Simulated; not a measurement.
# Co2F6Rb2, PBE +U: a self-consistent calculation at fixed positions

Program: an electronic-structure code (development build), plane waves with its own PAW datasets. The cell is a known structure type with other elements put in, at an estimated volume. It was generated, and needn't be a real material.

## Input

Lengths are in Å, energies in eV and positions fractional. Keys for the starting density, mixing and convergence are left out.

```yaml
crystal:
  lattice:
    - [0.0, 4.04519295, 4.04519295]
    - [4.04519295, 0.0, 4.04519295]
    - [4.04519295, 4.04519295, 0.0]
  atoms:
    - { symbol: Co, position: [0.0, 0.0, 0.0], spin: 3.0 }
    - { symbol: Co, position: [0.5, 0.5, 0.5], spin: -3.0 }
    - { symbol: F, position: [0.75, 0.25, 0.25] }
    - { symbol: F, position: [0.25, 0.75, 0.75] }
    - { symbol: F, position: [0.25, 0.75, 0.25] }
    - { symbol: F, position: [0.75, 0.25, 0.75] }
    - { symbol: F, position: [0.25, 0.25, 0.75] }
    - { symbol: F, position: [0.75, 0.75, 0.25] }
    - { symbol: Rb, position: [0.25, 0.25, 0.25] }
    - { symbol: Rb, position: [0.75, 0.75, 0.75] }
kpoints:
  mp_grid: { grid: [4, 4, 4], shift: [0.0, 0.0, 0.0] }
magnetization:
  spin_polarized: true
scf:
  occupations: { method: fermi_dirac }
hamiltonian:
  pseudopotentials: { kind: paw }
  xc: pbe
  hubbard:
    sites: [{ species: Co, l: d, u_eff: 3.71 }]
    projectors: all-electron-ortho-atomic
basis:
  ecutwfc: 420
```

## Result

- Free energy: -21640.8974 eV per cell, -2164.0897 eV per atom (its zero depends on the PAW datasets)
- Energy extrapolated to zero smearing: -21640.8974 eV per cell
- Valence electrons: 94
- k-points at the start of the run: 36 (the crystal's symmetry wasn't imposed)
- Spin: collinear
- Total spin moment of the cell: about 0.0 μB

Electrons near each atom are the smooth valence density's integral over a sphere (radii in Å: Co 1.39, F 0.96, Rb 1.40). The spheres may overlap, only waves up to 11 Å⁻¹ are summed, and the values aren't ionic charges. The spin moments are the program's own, from other spheres that don't overlap.

| Atom | Electrons | Spin moment, μB |
|---|---|---|
| Co 1 | 16.56 | 2.58 |
| Co 2 | 16.56 | -2.58 |
| F 3 | 6.75 | 0.00 |
| F 4 | 6.75 | 0.00 |
| F 5 | 6.75 | 0.00 |
| F 6 | 6.75 | 0.00 |
| F 7 | 6.75 | 0.00 |
| F 8 | 6.75 | 0.00 |
| Rb 9 | 7.53 | 0.00 |
| Rb 10 | 7.53 | 0.00 |

Long-wave Fourier components of the smooth valence density, as its integral over the cell times exp(-iG·r), in electrons:

| h k l | d, Å | Re | Im |
|---|---|---|---|
| 0 1 1 | 4.045 | 28.9 | 0.00 |
| 1 0 1 | 4.045 | 28.9 | 0.00 |
| 1 1 0 | 4.045 | 28.9 | 0.00 |
| 0 1 -1 | 2.860 | 21.3 | 0.00 |
| 1 0 -1 | 2.860 | 21.3 | 0.00 |
| 1 1 2 | 2.860 | 21.3 | 0.00 |
| 1 2 1 | 2.860 | 21.3 | 0.00 |
| 1 -1 0 | 2.860 | 21.4 | 0.00 |
| 2 1 1 | 2.860 | 21.3 | 0.00 |
| 0 1 2 | 2.439 | -0.04 | 0.00 |
| 0 2 1 | 2.439 | 0.04 | 0.00 |
| 1 0 2 | 2.439 | 0.04 | 0.00 |
| 1 2 0 | 2.439 | 0.08 | 0.00 |
| 1 2 2 | 2.439 | 0.04 | 0.00 |

This state isn't known to be the ground state.
